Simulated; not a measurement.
# V6Os2, PBE: a self-consistent calculation at fixed positions

Program: an electronic-structure code (development build), plane waves with its own PAW datasets. The cell is a known structure type with other elements put in, at an estimated volume. It was generated, and needn't be a real material.

## Input

Lengths are in Å, energies in eV and positions fractional. Keys for the starting density, mixing and convergence are left out.

```yaml
crystal:
  lattice:
    - [4.892099, 0.0, 0.0]
    - [0.0, 4.892099, 0.0]
    - [0.0, 0.0, 4.892099]
  atoms:
    - { symbol: V, position: [0.25, 0.0, 0.5] }
    - { symbol: V, position: [0.5, 0.75, 0.0] }
    - { symbol: V, position: [0.75, 0.0, 0.5] }
    - { symbol: V, position: [0.5, 0.25, 0.0] }
    - { symbol: V, position: [0.0, 0.5, 0.75] }
    - { symbol: V, position: [0.0, 0.5, 0.25] }
    - { symbol: Os, position: [0.0, 0.0, 0.0] }
    - { symbol: Os, position: [0.5, 0.5, 0.5] }
kpoints:
  mp_grid: { grid: [4, 4, 4], shift: [0.5, 0.5, 0.5] }
magnetization:
  spin_polarized: false
scf:
  occupations: { method: fermi_dirac }
  lower_state_search: "off"
hamiltonian:
  pseudopotentials: { kind: paw }
  xc: pbe
basis:
  ecutwfc: 420
```

## Result

- Free energy: -40245.9191 eV per cell, -5030.7399 eV per atom (its zero depends on the PAW datasets)
- Energy extrapolated to zero smearing: -40245.7946 eV per cell
- Valence electrons: 110
- k-points at the start of the run: 4
- Spin: not polarised

Electrons near each atom are the smooth valence density's integral over a sphere (radii in Å: V 1.40, Os 1.40). The spheres may overlap, only waves up to 11 Å⁻¹ are summed, and the values aren't ionic charges.

| Atom | Electrons |
|---|---|
| V 1 | 12.38 |
| V 2 | 12.38 |
| V 3 | 12.38 |
| V 4 | 12.38 |
| V 5 | 12.38 |
| V 6 | 12.38 |
| Os 7 | 14.91 |
| Os 8 | 14.91 |

Long-wave Fourier components of the smooth valence density, as its integral over the cell times exp(-iG·r), in electrons:

| h k l | d, Å | Re | Im |
|---|---|---|---|
| 0 1 1 | 3.459 | 2.32 | 0.00 |
| 0 1 -1 | 3.459 | 2.32 | 0.00 |
| 1 0 1 | 3.459 | 2.32 | 0.00 |
| 1 0 -1 | 3.459 | 2.32 | 0.00 |
| 1 1 0 | 3.459 | 2.32 | 0.00 |
| 1 -1 0 | 3.459 | 2.32 | 0.00 |
| 0 0 2 | 2.446 | 28.2 | 0.00 |
| 0 2 0 | 2.446 | 28.2 | 0.00 |
| 2 0 0 | 2.446 | 28.2 | 0.00 |
| 0 1 2 | 2.188 | 25.0 | 0.00 |
| 0 1 -2 | 2.188 | 25.0 | 0.00 |
| 0 2 1 | 2.188 | -25.0 | 0.00 |
| 0 2 -1 | 2.188 | -25.0 | 0.00 |
| 1 0 2 | 2.188 | -25.0 | 0.00 |

This state isn't known to be the ground state.
